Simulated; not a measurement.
# LuPb2, PBE: a self-consistent calculation at fixed positions

Program: an electronic-structure code (development build), plane waves with its own PAW datasets. The cell is a known structure type with other elements put in, at an estimated volume. It was generated, and needn't be a real material.

## Input

Lengths are in Å, energies in eV and positions fractional. Keys for the starting density, mixing and convergence are left out.

```yaml
crystal:
  lattice:
    - [0.0, 3.411262, 3.411262]
    - [3.411262, 0.0, 3.411262]
    - [3.411262, 3.411262, 0.0]
  atoms:
    - { symbol: Lu, position: [0.0, 0.0, 0.0] }
    - { symbol: Pb, position: [0.25, 0.25, 0.25] }
    - { symbol: Pb, position: [0.75, 0.75, 0.75] }
kpoints:
  mp_grid: { grid: [5, 5, 5], shift: [0.0, 0.0, 0.0] }
magnetization:
  spin_polarized: false
scf:
  occupations: { method: fermi_dirac, width: 0.0277 }
  lower_state_search: "off"
hamiltonian:
  pseudopotentials: { kind: paw }
  xc: pbe
basis:
  ecutwfc: 420
```

## Result

- Free energy: -38544.5962 eV per cell, -12848.1987 eV per atom (its zero depends on the PAW datasets)
- Energy extrapolated to zero smearing: -38544.5928 eV per cell
- Valence electrons: 53
- k-points at the start of the run: 10
- Spin: not polarised

Electrons near each atom are the smooth valence density's integral over a sphere (radii in Å: Lu 1.40, Pb 1.40). The spheres may overlap, only waves up to 11 Å⁻¹ are summed, and the values aren't ionic charges.

| Atom | Electrons |
|---|---|
| Lu 1 | 23.12 |
| Pb 2 | 12.22 |
| Pb 3 | 12.22 |

Long-wave Fourier components of the smooth valence density, as its integral over the cell times exp(-iG·r), in electrons:

| h k l | d, Å | Re | Im |
|---|---|---|---|
| 0 0 1 | 3.939 | 19.6 | 0.00 |
| 0 1 0 | 3.939 | 19.6 | 0.00 |
| 1 0 0 | 3.939 | 19.6 | 0.00 |
| 1 1 1 | 3.939 | 19.6 | 0.00 |
| 0 1 1 | 3.411 | 1.46 | 0.00 |
| 1 0 1 | 3.411 | 1.46 | 0.00 |
| 1 1 0 | 3.411 | 1.46 | 0.00 |
| 0 1 -1 | 2.412 | 26.2 | 0.00 |
| 1 0 -1 | 2.412 | 26.2 | 0.00 |
| 1 1 2 | 2.412 | 26.2 | 0.00 |
| 1 2 1 | 2.412 | 26.2 | 0.00 |
| 1 -1 0 | 2.412 | 26.2 | 0.00 |
| 2 1 1 | 2.412 | 26.2 | 0.00 |
| 0 1 2 | 2.057 | 12.9 | 0.00 |

This state isn't known to be the ground state.
